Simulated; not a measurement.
# KDyS2, PBE: a self-consistent calculation at fixed positions

Program: an electronic-structure code (development build), plane waves with its own PAW datasets. The cell is strained, with displaced atoms. It was generated, and needn't be a real material.

## Input

Lengths are in Å, energies in eV and positions fractional. Keys for the starting density, mixing and convergence are left out.

```yaml
crystal:
  lattice:
    - [1.991948, 3.447488, 0.005154]
    - [-2.014505, 3.460511, 0.018615]
    - [-2.031348, 1.182679, 7.390849]
  atoms:
    - { symbol: K, position: [0.990382, 0.033408, 0.981964] }
    - { symbol: Dy, position: [0.563154, 0.995753, 0.513198] }
    - { symbol: S, position: [0.25418, 0.5769, 0.691748] }
    - { symbol: S, position: [0.683695, 0.495004, 0.307833] }
kpoints:
  mp_grid: { grid: [5, 5, 3], shift: [0.0, 0.5, 0.5] }
magnetization:
  spin_polarized: false
scf:
  occupations: { method: fermi_dirac, width: 0.0858 }
  lower_state_search: "off"
hamiltonian:
  pseudopotentials: { kind: paw }
  xc: pbe
basis:
  ecutwfc: 420
```

## Result

- Free energy: -13949.9745 eV per cell, -3487.4936 eV per atom (its zero depends on the PAW datasets)
- Energy extrapolated to zero smearing: -13949.6719 eV per cell
- Valence electrons: 41
- k-points at the start of the run: 38
- Spin: not polarised

Electrons near each atom are the smooth valence density's integral over a sphere (radii in Å: K 1.40, Dy 1.40, S 1.32). The spheres may overlap, only waves up to 11 Å⁻¹ are summed, and the values aren't ionic charges.

| Atom | Electrons |
|---|---|
| K 1 | 7.86 |
| Dy 2 | 18.01 |
| S 3 | 5.45 |
| S 4 | 5.39 |

Long-wave Fourier components of the smooth valence density, as the integral over the cell of the density times exp(-iG·r), in electrons:

| h k l | d, Å | Re | Im |
|---|---|---|---|
| 0 0 1 | 7.380 | -14.1 | 2.37 |
| 0 0 2 | 3.690 | 14.5 | -1.07 |
| 0 1 1 | 3.438 | -7.44 | 0.04 |
| 1 0 0 | 3.413 | -8.45 | 5.37 |
| 1 1 0 | 3.409 | -4.14 | 4.06 |
| 0 1 0 | 3.307 | 12.9 | 0.57 |
| 1 1 1 | 3.304 | 11.4 | -5.93 |
| 1 0 -1 | 3.301 | 13.2 | -5.49 |
| 0 1 2 | 2.955 | 22.0 | -2.70 |
| 1 0 1 | 2.928 | 20.9 | -3.88 |
| 1 1 -1 | 2.921 | 20.0 | -4.89 |
| 1 1 2 | 2.732 | -4.42 | 6.37 |
| 1 0 -2 | 2.728 | -3.39 | 2.69 |
| 0 1 -1 | 2.722 | -4.79 | -3.33 |

This state isn't known to be the ground state. Spin polarisation was switched off, and a magnetic state may lie much lower.
